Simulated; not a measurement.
# B2H, r2SCAN: a self-consistent calculation at fixed positions

Program: an electronic-structure code (development build), plane waves with its own PAW datasets. The cell is a known structure type with other elements put in, then strained and with its atoms displaced. It was generated, and needn't be a real material.

## Input

Lengths are in Å, energies in eV and positions fractional. Keys for the starting density, mixing and convergence are left out.

```yaml
crystal:
  lattice:
    - [2.534515, -0.000944, 0.00366]
    - [-1.268075, 2.197875, 0.000553]
    - [0.003953, 0.002972, 2.748699]
  atoms:
    - { symbol: B, position: [0.377486, 0.598618, 0.466378] }
    - { symbol: B, position: [0.655919, 0.266738, 0.505821] }
    - { symbol: H, position: [0.920036, 0.913888, 0.012737] }
kpoints:
  mp_grid: { grid: [8, 8, 7], shift: [0.0, 0.0, 0.0] }
magnetization:
  spin_polarized: false
scf:
  occupations: { method: fermi_dirac }
  lower_state_search: "off"
hamiltonian:
  pseudopotentials: { kind: paw }
  xc: r2scan
basis:
  ecutwfc: 500
```

## Result

- Free energy: -323.1834 eV per cell, -107.7278 eV per atom (its zero depends on the PAW datasets)
- Energy extrapolated to zero smearing: -323.1715 eV per cell
- Valence electrons: 7
- k-points at the start of the run: 226
- Spin: not polarised

Electrons near each atom are the smooth valence density's integral over a sphere (radii in Å: B 1.15, H 0.66). The spheres may overlap, only waves up to 11 Å⁻¹ are summed, and the values aren't ionic charges.

| Atom | Electrons |
|---|---|
| B 1 | 4.10 |
| B 2 | 4.07 |
| H 3 | 0.53 |

Long-wave Fourier components of the smooth valence density, as its integral over the cell times exp(-iG·r), in electrons:

| h k l | d, Å | Re | Im |
|---|---|---|---|
| 0 0 1 | 2.749 | -2.18 | -0.28 |
| 0 1 0 | 2.197 | -0.36 | -0.09 |
| 1 -1 0 | 2.196 | 0.05 | 0.22 |
| 1 0 0 | 2.195 | -0.71 | 0.32 |
| 0 1 1 | 1.718 | 0.56 | 0.30 |
| 1 0 1 | 1.718 | 0.71 | 0.13 |
| 1 -1 1 | 1.717 | 0.43 | -0.10 |
| 1 -1 -1 | 1.715 | 0.37 | -0.03 |
| 0 1 -1 | 1.714 | 0.50 | 0.26 |
| 1 0 -1 | 1.712 | 0.70 | 0.07 |
| 0 0 2 | 1.374 | 0.52 | 0.03 |
| 1 -2 0 | 1.269 | -0.13 | 0.26 |
| 1 1 0 | 1.268 | -0.10 | 0.05 |
| 2 -1 0 | 1.267 | -0.12 | 0.22 |

This state isn't known to be the ground state.
